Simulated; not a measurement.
# Ca3Ge6, a composed functional: a self-consistent calculation at fixed positions

Program: an electronic-structure code (development build), plane waves with its own PAW datasets. The cell is a crystal's, with a point defect. It was generated, and needn't be a real material.

## Input

Lengths are in Å, energies in eV and positions fractional. Keys for the starting density, mixing and convergence are left out.

```yaml
crystal:
  lattice:
    - [4.085223, 0.006419, -0.011421]
    - [2.024306, -11.597452, -0.12988]
    - [0.011642, -0.044386, -4.034393]
  atoms:
    - { symbol: Ca, position: [0.98721, 0.998914, 0.963498] }
    - { symbol: Ca, position: [0.182545, 0.636888, 0.996894] }
    - { symbol: Ca, position: [0.830827, 0.363872, 0.992059] }
    - { symbol: Ge, position: [0.505991, 0.997175, 0.509529] }
    - { symbol: Ge, position: [0.40902, 0.185794, 0.000791] }
    - { symbol: Ge, position: [0.599576, 0.80784, 0.002036] }
    - { symbol: Ge, position: [0.079274, 0.809546, 0.509497] }
    - { symbol: Ge, position: [0.901241, 0.193789, 0.500285] }
    - { symbol: Ge, position: [0.303518, 0.420417, 0.469733] }
kpoints:
  mp_grid: { grid: [5, 2, 5], shift: [0.0, 0.0, 0.5] }
magnetization:
  spin_polarized: false
scf:
  occupations: { method: fermi_dirac, width: 0.0312 }
  lower_state_search: "off"
hamiltonian:
  pseudopotentials: { kind: paw }
  xc: { exchange: r2scan, correlation: pbe }
basis:
  ecutwfc: 500
```

## Result

- Free energy: -31279.4042 eV per cell, -3475.4894 eV per atom (its zero depends on the PAW datasets)
- Energy extrapolated to zero smearing: -31279.3963 eV per cell
- Valence electrons: 114
- k-points at the start of the run: 26
- Spin: not polarised

Electrons near each atom are the smooth valence density's integral over a sphere (radii in Å: Ca 1.40, Ge 1.40). The spheres may overlap, only waves up to 11 Å⁻¹ are summed, and the values aren't ionic charges.

| Atom | Electrons |
|---|---|
| Ca 1 | 8.71 |
| Ca 2 | 8.50 |
| Ca 3 | 8.60 |
| Ge 4 | 12.83 |
| Ge 5 | 12.81 |
| Ge 6 | 12.87 |
| Ge 7 | 12.85 |
| Ge 8 | 12.83 |
| Ge 9 | 12.76 |

Long-wave Fourier components of the smooth valence density, as its integral over the cell times exp(-iG·r), in electrons:

| h k l | d, Å | Re | Im |
|---|---|---|---|
| 0 1 0 | 11.598 | 18.6 | -6.10 |
| 0 2 0 | 5.799 | -11.5 | 10.9 |
| 0 0 1 | 4.034 | -1.43 | 1.11 |
| 1 0 0 | 4.026 | -1.15 | -8.15 |
| 1 1 0 | 4.021 | -1.46 | 12.6 |
| 0 3 0 | 3.866 | -10.9 | -11.2 |
| 0 1 1 | 3.836 | -4.48 | 9.17 |
| 0 1 -1 | 3.784 | -1.73 | 1.32 |
| 1 -1 0 | 3.617 | -8.33 | 8.25 |
| 1 2 0 | 3.607 | -11.5 | -7.40 |
| 0 2 1 | 3.346 | -10.0 | -8.99 |
| 0 2 -1 | 3.278 | -12.0 | -10.0 |
| 1 -2 0 | 3.071 | -4.34 | -4.48 |
| 1 3 0 | 3.061 | -3.63 | 3.96 |

This state isn't known to be the ground state.
